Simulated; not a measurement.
# Ca4Pr4Zn2, PBE: a self-consistent calculation at fixed positions

Program: an electronic-structure code (development build), plane waves with its own PAW datasets. The cell is a known structure type with other elements put in, at an estimated volume. It was generated, and needn't be a real material.

## Input

Lengths are in Å, energies in eV and positions fractional. Keys for the starting density, mixing and convergence are left out.

```yaml
crystal:
  lattice:
    - [0.0, 0.0, 6.76645892]
    - [6.83661478, -3.47438459, 3.38322997]
    - [6.83661478, 3.47438459, -3.38322997]
  atoms:
    - { symbol: Ca, position: [0.29327, 0.07086, 0.6574] }
    - { symbol: Ca, position: [0.70673, 0.92914, 0.3426] }
    - { symbol: Ca, position: [0.20673, 0.6574, 0.07086] }
    - { symbol: Ca, position: [0.79327, 0.3426, 0.92914] }
    - { symbol: Pr, position: [0.28871, 0.82502, 0.40244] }
    - { symbol: Pr, position: [0.71129, 0.17498, 0.59756] }
    - { symbol: Pr, position: [0.21129, 0.40244, 0.82502] }
    - { symbol: Pr, position: [0.78871, 0.59756, 0.17498] }
    - { symbol: Zn, position: [0.25, 0.5, 0.5] }
    - { symbol: Zn, position: [0.75, 0.5, 0.5] }
kpoints:
  mp_grid: { grid: [4, 3, 3], shift: [0.0, 0.5, 0.5] }
magnetization:
  spin_polarized: true
scf:
  occupations: { method: fermi_dirac }
hamiltonian:
  pseudopotentials: { kind: paw }
  xc: pbe
basis:
  ecutwfc: 420
```

## Result

- Free energy: -41640.8094 eV per cell, -4164.0809 eV per atom (its zero depends on the PAW datasets)
- Energy extrapolated to zero smearing: -41640.3824 eV per cell
- Valence electrons: 116
- k-points at the start of the run: 19 (the crystal's symmetry wasn't imposed)
- Spin: collinear
- Total spin moment of the cell: about 0.0 μB

Electrons near each atom are the smooth valence density's integral over a sphere (radii in Å: Ca 1.40, Pr 1.40, Zn 1.40). The spheres may overlap, only waves up to 11 Å⁻¹ are summed, and the values aren't ionic charges. The spin moments are the program's own, from other spheres that don't overlap.

| Atom | Electrons | Spin moment, μB |
|---|---|---|
| Ca 1 | 8.46 | 0.02 |
| Ca 2 | 8.46 | 0.02 |
| Ca 3 | 8.46 | -0.02 |
| Ca 4 | 8.46 | -0.02 |
| Pr 5 | 10.55 | 2.25 |
| Pr 6 | 10.55 | 2.25 |
| Pr 7 | 10.55 | -2.25 |
| Pr 8 | 10.55 | -2.25 |
| Zn 9 | 11.59 | 0.00 |
| Zn 10 | 11.59 | 0.00 |

Long-wave Fourier components of the smooth valence density, as its integral over the cell times exp(-iG·r), in electrons:

| h k l | d, Å | Re | Im |
|---|---|---|---|
| 0 1 1 | 6.837 | 23.7 | 0.00 |
| 0 0 1 | 6.195 | -23.6 | 0.00 |
| 0 1 0 | 6.195 | -23.6 | 0.00 |
| 1 2 0 | 3.954 | 3.63 | 0.00 |
| 1 0 -2 | 3.954 | -3.63 | 0.00 |
| 1 1 1 | 3.954 | -3.63 | 0.00 |
| 1 -1 -1 | 3.954 | 3.63 | 0.00 |
| 0 1 2 | 3.811 | -21.0 | 0.00 |
| 0 2 1 | 3.811 | -21.0 | 0.00 |
| 0 1 -1 | 3.474 | -26.4 | 0.00 |
| 0 2 2 | 3.418 | -30.6 | 0.00 |
| 2 1 -1 | 3.383 | 31.9 | 0.00 |
| 0 0 2 | 3.097 | 16.6 | 0.00 |
| 0 2 0 | 3.097 | 16.6 | 0.00 |

This state isn't known to be the ground state. An open f shell has many self-consistent states, and a run often ends in a higher one.
